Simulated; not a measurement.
# Ge4Ir4Ho4, a composed functional: a self-consistent calculation at fixed positions

Program: an electronic-structure code (development build), plane waves with its own PAW datasets. The cell is a known structure type with other elements put in, at an estimated volume. It was generated, and needn't be a real material.

## Input

Lengths are in Å, energies in eV and positions fractional. Keys for the starting density, mixing and convergence are left out.

```yaml
crystal:
  lattice:
    - [6.839405, 0.0, 0.0]
    - [0.0, 4.217413, 0.0]
    - [0.0, 0.0, 7.519174]
  atoms:
    - { symbol: Ge, position: [0.2804, 0.25, 0.3985] }
    - { symbol: Ge, position: [0.2196, 0.75, 0.8985] }
    - { symbol: Ge, position: [0.7804, 0.25, 0.1015] }
    - { symbol: Ge, position: [0.7196, 0.75, 0.6015] }
    - { symbol: Ir, position: [0.1567, 0.25, 0.0656] }
    - { symbol: Ir, position: [0.3433, 0.75, 0.5656] }
    - { symbol: Ir, position: [0.6567, 0.25, 0.4344] }
    - { symbol: Ir, position: [0.8433, 0.75, 0.9344] }
    - { symbol: Ho, position: [0.0046, 0.25, 0.685] }
    - { symbol: Ho, position: [0.4954, 0.75, 0.185] }
    - { symbol: Ho, position: [0.5046, 0.25, 0.815] }
    - { symbol: Ho, position: [0.9954, 0.75, 0.315] }
kpoints:
  mp_grid: { grid: [3, 4, 3], shift: [0.5, 0.0, 0.0] }
magnetization:
  spin_polarized: false
scf:
  occupations: { method: fermi_dirac }
  lower_state_search: "off"
hamiltonian:
  pseudopotentials: { kind: paw }
  xc:
    exchange: { pbe: { weight: 1.0, kappa: 1.182, mu: 0.2072 } }
    correlation: lda
basis:
  ecutwfc: 420
```

## Result

- Free energy: -110919.0849 eV per cell, -9243.2571 eV per atom (its zero depends on the PAW datasets)
- Energy extrapolated to zero smearing: -110917.7941 eV per cell
- Valence electrons: 208
- k-points at the start of the run: 12
- Spin: not polarised

Electrons near each atom are the smooth valence density's integral over a sphere (radii in Å: Ge 1.40, Ir 1.40, Ho 1.40). The spheres may overlap, only waves up to 11 Å⁻¹ are summed, and the values aren't ionic charges.

| Atom | Electrons |
|---|---|
| Ge 1 | 13.37 |
| Ge 2 | 13.37 |
| Ge 3 | 13.37 |
| Ge 4 | 13.37 |
| Ir 5 | 16.18 |
| Ir 6 | 16.18 |
| Ir 7 | 16.18 |
| Ir 8 | 16.18 |
| Ho 9 | 19.08 |
| Ho 10 | 19.08 |
| Ho 11 | 19.08 |
| Ho 12 | 19.08 |

Long-wave Fourier components of the smooth valence density, as its integral over the cell times exp(-iG·r), in electrons:

| h k l | d, Å | Re | Im |
|---|---|---|---|
| 1 0 1 | 5.059 | 7.79 | 0.00 |
| 1 0 -1 | 5.059 | 7.79 | 0.00 |
| 0 0 2 | 3.760 | 2.75 | 0.00 |
| 0 1 1 | 3.678 | 11.8 | 0.00 |
| 0 1 -1 | 3.678 | -11.8 | 0.00 |
| 2 0 0 | 3.420 | 2.77 | 0.00 |
| 1 0 2 | 3.295 | 10.4 | 0.00 |
| 1 0 -2 | 3.295 | -10.4 | 0.00 |
| 1 1 1 | 3.240 | -0.33 | 0.00 |
| 1 1 -1 | 3.240 | -0.33 | 0.00 |
| 1 -1 1 | 3.240 | 0.33 | 0.00 |
| 1 -1 -1 | 3.240 | 0.33 | 0.00 |
| 2 0 1 | 3.113 | -3.55 | 0.00 |
| 2 0 -1 | 3.113 | 3.55 | 0.00 |

This state isn't known to be the ground state.
